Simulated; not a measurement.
# Rb6B6H24, RPBE: a self-consistent calculation at fixed positions

Program: an electronic-structure code (development build), plane waves with its own PAW datasets. The cell is a slab in vacuum. It was generated, and needn't be a real material.

## Input

Lengths are in Å, energies in eV and positions fractional. Keys for the starting density, mixing and convergence are left out.

```yaml
crystal:
  lattice:
    - [5.35811, 0.0, 0.0]
    - [2.411439, 4.476501, 0.0]
    - [0.0, 0.0, 29.1285958]
  atoms:
    - { symbol: Rb, position: [0.61525, 0.136561, 0.33164326] }
    - { symbol: Rb, position: [0.196347, 0.831461, 0.47994024] }
    - { symbol: Rb, position: [0.778029, 0.547313, 0.62563185] }
    - { symbol: Rb, position: [0.8724, 0.491622, 0.41132646] }
    - { symbol: Rb, position: [0.438529, 0.215179, 0.55860214] }
    - { symbol: Rb, position: [0.018116, 0.926912, 0.70439448] }
    - { symbol: B, position: [0.946113, 0.469896, 0.29846884] }
    - { symbol: B, position: [0.532313, 0.169831, 0.44394246] }
    - { symbol: B, position: [0.108619, 0.882703, 0.59285345] }
    - { symbol: B, position: [0.242206, 0.82559, 0.37310975] }
    - { symbol: B, position: [0.823448, 0.520653, 0.51839405] }
    - { symbol: B, position: [0.390494, 0.241673, 0.66423936] }
    - { symbol: H, position: [0.908361, 0.35521, 0.3278611] }
    - { symbol: H, position: [0.49144, 0.067995, 0.47458443] }
    - { symbol: H, position: [0.073155, 0.78144, 0.62298651] }
    - { symbol: H, position: [0.27563, 0.674752, 0.34282298] }
    - { symbol: H, position: [0.859923, 0.378982, 0.49030969] }
    - { symbol: H, position: [0.442996, 0.080669, 0.63414886] }
    - { symbol: H, position: [0.762479, 0.682382, 0.29180947] }
    - { symbol: H, position: [0.344176, 0.384046, 0.44101053] }
    - { symbol: H, position: [0.930964, 0.104071, 0.58574942] }
    - { symbol: H, position: [0.430426, 0.855258, 0.37742949] }
    - { symbol: H, position: [0.001621, 0.565993, 0.52559534] }
    - { symbol: H, position: [0.57431, 0.265753, 0.67432395] }
    - { symbol: H, position: [0.136515, 0.501239, 0.30583514] }
    - { symbol: H, position: [0.710353, 0.207977, 0.45315164] }
    - { symbol: H, position: [0.295358, 0.919387, 0.59918889] }
    - { symbol: H, position: [0.051639, 0.026928, 0.36605523] }
    - { symbol: H, position: [0.624282, 0.758595, 0.51217151] }
    - { symbol: H, position: [0.21312, 0.452575, 0.65848493] }
    - { symbol: H, position: [0.553906, 0.030018, 0.41472736] }
    - { symbol: H, position: [0.14056, 0.737161, 0.56284458] }
    - { symbol: H, position: [0.725732, 0.45842, 0.70819053] }
    - { symbol: H, position: [0.196245, 0.720079, 0.40297098] }
    - { symbol: H, position: [0.771887, 0.431013, 0.54904123] }
    - { symbol: H, position: [0.358092, 0.135081, 0.69685623] }
kpoints:
  mp_grid: { grid: [4, 4, 1], shift: [0.5, 0.0, 0.0] }
magnetization:
  spin_polarized: false
scf:
  occupations: { method: gaussian, width: 0.0102 }
  lower_state_search: "off"
hamiltonian:
  pseudopotentials: { kind: paw }
  xc: rpbe
efield:
  axis: 3
  dipole_correction: true
basis:
  ecutwfc: 420
```

## Result

- Free energy: -20966.1810 eV per cell, -582.3939 eV per atom (its zero depends on the PAW datasets)
- Energy extrapolated to zero smearing: -20966.1800 eV per cell
- Valence electrons: 96
- k-points at the start of the run: 8
- Spin: not polarised

Electrons near each atom are the smooth valence density's integral over a sphere (radii in Å: Rb 1.40, B 1.15, H 0.66). The spheres may overlap, only waves up to 11 Å⁻¹ are summed, and the values aren't ionic charges.

| Atom | Electrons |
|---|---|
| Rb 1 | 7.54 |
| Rb 2 | 7.57 |
| Rb 3 | 7.58 |
| Rb 4 | 7.56 |
| Rb 5 | 7.58 |
| Rb 6 | 7.51 |
| B 7 | 3.57 |
| B 8 | 4.29 |
| B 9 | 4.25 |
| B 10 | 4.22 |
| B 11 | 4.20 |
| B 12 | 4.17 |
| H 13 | 0.90 |
| H 14 | 0.90 |
| H 15 | 0.92 |
| H 16 | 0.87 |
| H 17 | 0.95 |
| H 18 | 0.87 |
| H 19 | 0.91 |
| H 20 | 0.92 |
| H 21 | 0.91 |
| H 22 | 0.91 |
| H 23 | 0.90 |
| H 24 | 0.90 |
| H 25 | 0.86 |
| H 26 | 0.91 |
| H 27 | 0.89 |
| H 28 | 0.93 |
| H 29 | 0.84 |
| H 30 | 0.94 |
| H 31 | 0.92 |
| H 32 | 0.90 |
| H 33 | 0.59 |
| H 34 | 0.90 |
| H 35 | 0.91 |
| H 36 | 0.84 |

Long-wave Fourier components of the smooth valence density, as its integral over the cell times exp(-iG·r), in electrons:

| h k l | d, Å | Re | Im |
|---|---|---|---|
| 0 0 1 | 29.129 | -67.6 | 3.15 |
| 0 0 2 | 14.564 | 12.3 | -1.41 |
| 0 0 3 | 9.710 | 18.2 | -2.11 |
| 0 0 4 | 7.282 | -10.4 | 1.77 |
| 0 0 5 | 5.826 | -6.32 | 1.06 |
| 0 0 6 | 4.855 | 6.03 | -0.42 |
| 1 0 0 | 4.717 | 4.02 | 2.65 |
| 1 0 1 | 4.657 | 2.67 | 2.83 |
| 1 0 -1 | 4.657 | -3.97 | -3.51 |
| 1 0 2 | 4.488 | -6.25 | -4.97 |
| 1 0 -2 | 4.488 | -1.59 | -2.80 |
| 0 1 0 | 4.476 | 0.51 | -2.06 |
| 1 1 0 | 4.476 | 0.08 | 2.13 |
| 0 1 1 | 4.425 | -0.36 | 4.07 |

This state isn't known to be the ground state.
